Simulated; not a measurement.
# PSiO4, r2SCAN: a self-consistent calculation at fixed positions

Program: an electronic-structure code (development build), plane waves with its own PAW datasets. The cell is a known structure type with other elements put in, at an estimated volume. It was generated, and needn't be a real material.

## Input

Lengths are in Å, energies in eV and positions fractional. Keys for the starting density, mixing and convergence are left out.

```yaml
crystal:
  lattice:
    - [0.0, 4.587299, 0.0]
    - [4.587299, 0.0, 0.0]
    - [2.293649, 2.293649, -3.515658]
  atoms:
    - { symbol: P, position: [0.0, 0.0, 0.0] }
    - { symbol: Si, position: [0.75, 0.25, 0.5] }
    - { symbol: O, position: [0.391, 0.269, 0.738] }
    - { symbol: O, position: [0.731, 0.129, 0.262] }
    - { symbol: O, position: [0.871, 0.993, 0.738] }
    - { symbol: O, position: [0.007, 0.609, 0.262] }
kpoints:
  mp_grid: { grid: [5, 5, 5], shift: [0.0, 0.0, 0.0] }
magnetization:
  spin_polarized: false
scf:
  occupations: { method: cold, width: 0.2805 }
  lower_state_search: "off"
hamiltonian:
  pseudopotentials: { kind: paw }
  xc: r2scan
basis:
  ecutwfc: 500
```

## Result

- Free energy: -3672.0917 eV per cell, -612.0153 eV per atom (its zero depends on the PAW datasets)
- Energy extrapolated to zero smearing: -3672.0809 eV per cell
- Valence electrons: 33
- k-points at the start of the run: 21
- Spin: not polarised

Electrons near each atom are the smooth valence density's integral over a sphere (radii in Å: P 1.39, Si 1.40, O 0.95). The spheres may overlap, only waves up to 11 Å⁻¹ are summed, and the values aren't ionic charges.

| Atom | Electrons |
|---|---|
| P 1 | 7.94 |
| Si 2 | 9.35 |
| O 3 | 6.08 |
| O 4 | 6.08 |
| O 5 | 6.08 |
| O 6 | 6.08 |

Long-wave Fourier components of the smooth valence density, as its integral over the cell times exp(-iG·r), in electrons:

| h k l | d, Å | Re | Im |
|---|---|---|---|
| 1 0 0 | 3.842 | 6.29 | 6.84 |
| 0 1 0 | 3.842 | 6.29 | -6.84 |
| 0 1 1 | 3.842 | 6.29 | 6.84 |
| 1 0 1 | 3.842 | 6.29 | -6.84 |
| 0 0 1 | 3.516 | -0.84 | 0.00 |
| 1 -1 0 | 3.244 | -0.15 | 0.00 |
| 1 1 1 | 3.244 | -0.15 | 0.00 |
| 1 1 0 | 2.384 | 1.23 | 11.5 |
| 1 -1 1 | 2.384 | 1.23 | 11.5 |
| 1 -1 -1 | 2.384 | 1.23 | -11.5 |
| 1 1 2 | 2.384 | 1.23 | -11.5 |
| 0 2 1 | 2.294 | -7.31 | 0.00 |
| 2 0 1 | 2.294 | -7.31 | 0.00 |
| 0 1 2 | 2.087 | -2.62 | 2.77 |

This state isn't known to be the ground state.
